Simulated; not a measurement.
# CuO6TeBa2, a composed functional: a self-consistent calculation at fixed positions

Program: an electronic-structure code (development build), plane waves with its own PAW datasets. The cell is strained, with displaced atoms. It was generated, and needn't be a real material.

## Input

Lengths are in Å, energies in eV and positions fractional. Keys for the starting density, mixing and convergence are left out.

```yaml
crystal:
  lattice:
    - [0.011014, 5.697198, 0.023126]
    - [5.710417, 0.011014, -0.017366]
    - [2.87414, 2.83623, -4.377972]
  atoms:
    - { symbol: Cu, position: [0.962748, 0.015223, 0.042384] }
    - { symbol: O, position: [0.250817, 0.2822, 0.994811] }
    - { symbol: O, position: [0.231988, 0.727645, 0.007681] }
    - { symbol: O, position: [0.684912, 0.734316, 0.007394] }
    - { symbol: O, position: [0.735665, 0.294151, 0.99477] }
    - { symbol: Te, position: [0.483179, 0.496201, 0.014615] }
    - { symbol: O, position: [0.287776, 0.262506, 0.437676] }
    - { symbol: O, position: [0.74081, 0.743846, 0.509423] }
    - { symbol: Ba, position: [0.723607, 0.172686, 0.558942] }
    - { symbol: Ba, position: [0.301434, 0.721159, 0.495623] }
kpoints:
  mp_grid: { grid: [4, 4, 4], shift: [0.5, 0.0, 0.0] }
magnetization:
  spin_polarized: false
scf:
  occupations: { method: fermi_dirac }
  lower_state_search: "off"
hamiltonian:
  pseudopotentials: { kind: paw }
  xc: { exchange: { b88: 0.51, rpbe: 0.49 }, correlation: pbesol }
basis:
  ecutwfc: 420
```

## Result

- Free energy: -29018.1461 eV per cell, -2901.8146 eV per atom (its zero depends on the PAW datasets)
- Energy extrapolated to zero smearing: -29018.0593 eV per cell
- Valence electrons: 91
- k-points at the start of the run: 32
- Spin: not polarised

Electrons near each atom are the smooth valence density's integral over a sphere (radii in Å: Cu 1.40, O 0.95, Te 1.40, Ba 1.40). The spheres may overlap, only waves up to 11 Å⁻¹ are summed, and the values aren't ionic charges.

| Atom | Electrons |
|---|---|
| Cu 1 | 18.35 |
| O 2 | 5.76 |
| O 3 | 5.68 |
| O 4 | 5.88 |
| O 5 | 5.80 |
| Te 6 | 15.85 |
| O 7 | 5.77 |
| O 8 | 5.65 |
| Ba 9 | 7.42 |
| Ba 10 | 7.44 |

Long-wave Fourier components of the smooth valence density, as its integral over the cell times exp(-iG·r), in electrons:

| h k l | d, Å | Re | Im |
|---|---|---|---|
| 0 1 1 | 4.797 | -0.84 | -5.01 |
| 1 0 0 | 4.794 | -2.59 | 2.51 |
| 0 1 0 | 4.771 | 1.66 | -0.97 |
| 1 0 1 | 4.758 | 2.11 | -1.30 |
| 0 0 1 | 4.381 | 27.4 | -5.36 |
| 1 1 1 | 4.041 | 27.6 | -3.06 |
| 1 -1 0 | 4.025 | 27.0 | 10.5 |
| 1 -1 -1 | 2.979 | 18.7 | 10.9 |
| 1 1 0 | 2.972 | 20.9 | 4.73 |
| 1 1 2 | 2.968 | 20.8 | -9.61 |
| 1 -1 1 | 2.949 | 20.1 | -2.93 |
| 0 2 1 | 2.855 | 19.1 | -0.48 |
| 2 0 1 | 2.849 | 20.8 | -3.04 |
| 1 0 -1 | 2.607 | 7.45 | 4.06 |

This state isn't known to be the ground state.
